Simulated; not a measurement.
# Lu4Ca2, a composed functional: a self-consistent calculation at fixed positions

Program: an electronic-structure code (development build), plane waves with its own PAW datasets. The cell is a known structure type with other elements put in, at an estimated volume. It was generated, and needn't be a real material.

## Input

Lengths are in Å, energies in eV and positions fractional. Keys for the starting density, mixing and convergence are left out.

```yaml
crystal:
  lattice:
    - [0.0, 4.402695, 4.402695]
    - [4.402695, 0.0, 4.402695]
    - [4.402695, 4.402695, 0.0]
  atoms:
    - { symbol: Lu, position: [0.625, 0.625, 0.625] }
    - { symbol: Lu, position: [0.125, 0.625, 0.625] }
    - { symbol: Lu, position: [0.625, 0.625, 0.125] }
    - { symbol: Lu, position: [0.625, 0.125, 0.625] }
    - { symbol: Ca, position: [0.0, 0.0, 0.0] }
    - { symbol: Ca, position: [0.25, 0.25, 0.25] }
kpoints:
  mp_grid: { grid: [4, 4, 4], shift: [0.0, 0.0, 0.0] }
magnetization:
  spin_polarized: false
scf:
  occupations: { method: fermi_dirac, width: 0.0127 }
  lower_state_search: "off"
hamiltonian:
  pseudopotentials: { kind: paw }
  xc:
    exchange: { pbe: { weight: 1.0, kappa: 0.888, mu: 0.2491 } }
    correlation: lyp
basis:
  ecutwfc: 420
```

## Result

- Free energy: -62706.5637 eV per cell, -10451.0940 eV per atom (its zero depends on the PAW datasets)
- Energy extrapolated to zero smearing: -62706.5580 eV per cell
- Valence electrons: 120
- k-points at the start of the run: 8
- Spin: not polarised

Electrons near each atom are the smooth valence density's integral over a sphere (radii in Å: Lu 1.40, Ca 1.40). The spheres may overlap, only waves up to 11 Å⁻¹ are summed, and the values aren't ionic charges.

| Atom | Electrons |
|---|---|
| Lu 1 | 23.10 |
| Lu 2 | 23.10 |
| Lu 3 | 23.10 |
| Lu 4 | 23.10 |
| Ca 5 | 8.46 |
| Ca 6 | 8.46 |

Long-wave Fourier components of the smooth valence density, as its integral over the cell times exp(-iG·r), in electrons:

| h k l | d, Å | Re | Im |
|---|---|---|---|
| 0 0 1 | 5.084 | -22.6 | 22.6 |
| 0 1 0 | 5.084 | -22.6 | 22.6 |
| 1 0 0 | 5.084 | -22.6 | 22.6 |
| 1 1 1 | 5.084 | -22.6 | -22.6 |
| 1 2 1 | 3.113 | 11.7 | 0.00 |
| 2 1 1 | 3.113 | 11.7 | 0.00 |
| 0 1 -1 | 3.113 | 11.7 | 0.00 |
| 1 0 -1 | 3.113 | 11.7 | 0.00 |
| 1 1 2 | 3.113 | 11.7 | 0.00 |
| 1 -1 0 | 3.113 | 11.7 | 0.00 |
| 0 1 2 | 2.655 | 27.4 | 27.4 |
| 0 2 1 | 2.655 | 27.4 | 27.4 |
| 1 0 2 | 2.655 | 27.4 | 27.4 |
| 1 2 2 | 2.655 | 27.4 | -27.4 |

This state isn't known to be the ground state.
